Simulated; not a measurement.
# Sr2InTaN6, r2SCAN: a self-consistent calculation at fixed positions

Program: an electronic-structure code (development build), plane waves with its own PAW datasets. The cell is a known structure type with other elements put in, at an estimated volume. It was generated, and needn't be a real material.

## Input

Lengths are in Å, energies in eV and positions fractional. Keys for the starting density, mixing and convergence are left out.

```yaml
crystal:
  lattice:
    - [0.0, 5.806035, 0.0]
    - [5.806035, 0.0, 0.0]
    - [2.903017, 2.903017, -4.116112]
  atoms:
    - { symbol: Sr, position: [0.75, 0.25, 0.5] }
    - { symbol: Sr, position: [0.25, 0.75, 0.5] }
    - { symbol: In, position: [0.0, 0.0, 0.0] }
    - { symbol: Ta, position: [0.5, 0.5, 0.0] }
    - { symbol: "N", position: [0.2641, 0.2641, 0.4718] }
    - { symbol: "N", position: [0.7359, 0.7359, 0.5282] }
    - { symbol: "N", position: [0.28, 0.2229, 0.0] }
    - { symbol: "N", position: [0.2229, 0.72, 0.0] }
    - { symbol: "N", position: [0.72, 0.7771, 0.0] }
    - { symbol: "N", position: [0.7771, 0.28, 0.0] }
kpoints:
  mp_grid: { grid: [4, 4, 5], shift: [0.0, 0.0, 0.5] }
magnetization:
  spin_polarized: false
scf:
  occupations: { method: fermi_dirac }
  lower_state_search: "off"
hamiltonian:
  pseudopotentials: { kind: paw }
  xc: r2scan
basis:
  ecutwfc: 500
```

## Result

- Free energy: -24974.5267 eV per cell, -2497.4527 eV per atom (its zero depends on the PAW datasets)
- Energy extrapolated to zero smearing: -24974.3891 eV per cell
- Valence electrons: 76
- k-points at the start of the run: 42
- Spin: not polarised

Electrons near each atom are the smooth valence density's integral over a sphere (radii in Å: Sr 1.40, In 1.40, Ta 1.40, N 1.02). The spheres may overlap, only waves up to 11 Å⁻¹ are summed, and the values aren't ionic charges.

| Atom | Electrons |
|---|---|
| Sr 1 | 8.04 |
| Sr 2 | 8.04 |
| In 3 | 12.13 |
| Ta 4 | 12.08 |
| N 5 | 4.80 |
| N 6 | 4.80 |
| N 7 | 4.76 |
| N 8 | 4.76 |
| N 9 | 4.76 |
| N 10 | 4.76 |

Long-wave Fourier components of the smooth valence density, as its integral over the cell times exp(-iG·r), in electrons:

| h k l | d, Å | Re | Im |
|---|---|---|---|
| 0 1 1 | 4.745 | -0.37 | 0.00 |
| 0 1 0 | 4.745 | -0.37 | 0.00 |
| 1 0 0 | 4.745 | -0.37 | 0.00 |
| 1 0 1 | 4.745 | -0.37 | 0.00 |
| 0 0 1 | 4.116 | 13.9 | 0.00 |
| 1 1 1 | 4.106 | 13.2 | 0.00 |
| 1 -1 0 | 4.106 | 13.2 | 0.00 |
| 1 1 2 | 2.907 | 15.4 | 0.00 |
| 1 -1 1 | 2.907 | 15.5 | 0.00 |
| 1 -1 -1 | 2.907 | 15.5 | 0.00 |
| 1 1 0 | 2.907 | 15.5 | 0.00 |
| 0 2 1 | 2.903 | 16.7 | 0.00 |
| 2 0 1 | 2.903 | 16.7 | 0.00 |
| 1 0 -1 | 2.481 | 2.69 | 0.00 |

This state isn't known to be the ground state.
